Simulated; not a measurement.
# Sr2S2O6, a composed functional: a self-consistent calculation at fixed positions

Program: an electronic-structure code (development build), plane waves with its own PAW datasets. The cell is a known structure type with other elements put in, then strained and with its atoms displaced. It was generated, and needn't be a real material.

## Input

Lengths are in Å, energies in eV and positions fractional. Keys for the starting density, mixing and convergence are left out.

```yaml
crystal:
  lattice:
    - [6.274663, -0.05926, -0.007029]
    - [-0.049381, 5.201746, 0.049518]
    - [-1.278199, 0.050474, 4.045803]
  atoms:
    - { symbol: Sr, position: [0.704987, 0.222604, 0.383108] }
    - { symbol: Sr, position: [0.311389, 0.744665, 0.680925] }
    - { symbol: S, position: [0.160805, 0.242173, 0.074011] }
    - { symbol: S, position: [0.821907, 0.790069, 0.918068] }
    - { symbol: O, position: [0.122592, 0.215572, 0.64351] }
    - { symbol: O, position: [0.90806, 0.749434, 0.375556] }
    - { symbol: O, position: [0.321253, 0.503353, 0.173269] }
    - { symbol: O, position: [0.673839, 0.974336, 0.845608] }
    - { symbol: O, position: [0.676739, 0.528809, 0.867378] }
    - { symbol: O, position: [0.348939, 0.048913, 0.183053] }
kpoints:
  mp_grid: { grid: [3, 4, 5], shift: [0.0, 0.0, 0.0] }
magnetization:
  spin_polarized: false
scf:
  occupations: { method: gaussian, width: 0.0399 }
  lower_state_search: "off"
hamiltonian:
  pseudopotentials: { kind: paw }
  xc: { exchange: slater, correlation: pbe }
basis:
  ecutwfc: 420
```

## Result

- Free energy: -11797.1951 eV per cell, -1179.7195 eV per atom (its zero depends on the PAW datasets)
- Energy extrapolated to zero smearing: -11797.1951 eV per cell
- Valence electrons: 68
- k-points at the start of the run: 31
- Spin: not polarised

Electrons near each atom are the smooth valence density's integral over a sphere (radii in Å: Sr 1.40, S 1.32, O 0.95). The spheres may overlap, only waves up to 11 Å⁻¹ are summed, and the values aren't ionic charges.

| Atom | Electrons |
|---|---|
| Sr 1 | 8.14 |
| Sr 2 | 8.16 |
| S 3 | 6.97 |
| S 4 | 8.22 |
| O 5 | 5.58 |
| O 6 | 5.54 |
| O 7 | 5.70 |
| O 8 | 6.20 |
| O 9 | 5.76 |
| O 10 | 5.88 |

Long-wave Fourier components of the smooth valence density, as its integral over the cell times exp(-iG·r), in electrons:

| h k l | d, Å | Re | Im |
|---|---|---|---|
| 1 0 0 | 5.981 | -2.53 | 0.00 |
| 0 1 0 | 5.200 | 3.10 | 0.52 |
| 0 0 1 | 4.044 | 2.77 | 0.83 |
| 1 0 -1 | 3.949 | -1.41 | 0.25 |
| 1 -1 0 | 3.949 | 3.66 | 1.74 |
| 1 1 0 | 3.901 | -2.85 | 1.44 |
| 0 1 1 | 3.222 | -7.30 | 2.27 |
| 1 -1 -1 | 3.186 | 14.2 | 0.32 |
| 0 1 -1 | 3.163 | 4.49 | 0.59 |
| 1 1 -1 | 3.105 | -15.0 | -2.45 |
| 2 0 0 | 2.990 | -16.9 | 0.74 |
| 1 0 1 | 2.961 | -9.25 | 0.36 |
| 2 0 -1 | 2.851 | -16.1 | 1.09 |
| 2 -1 0 | 2.606 | 13.6 | -1.69 |

This state isn't known to be the ground state.
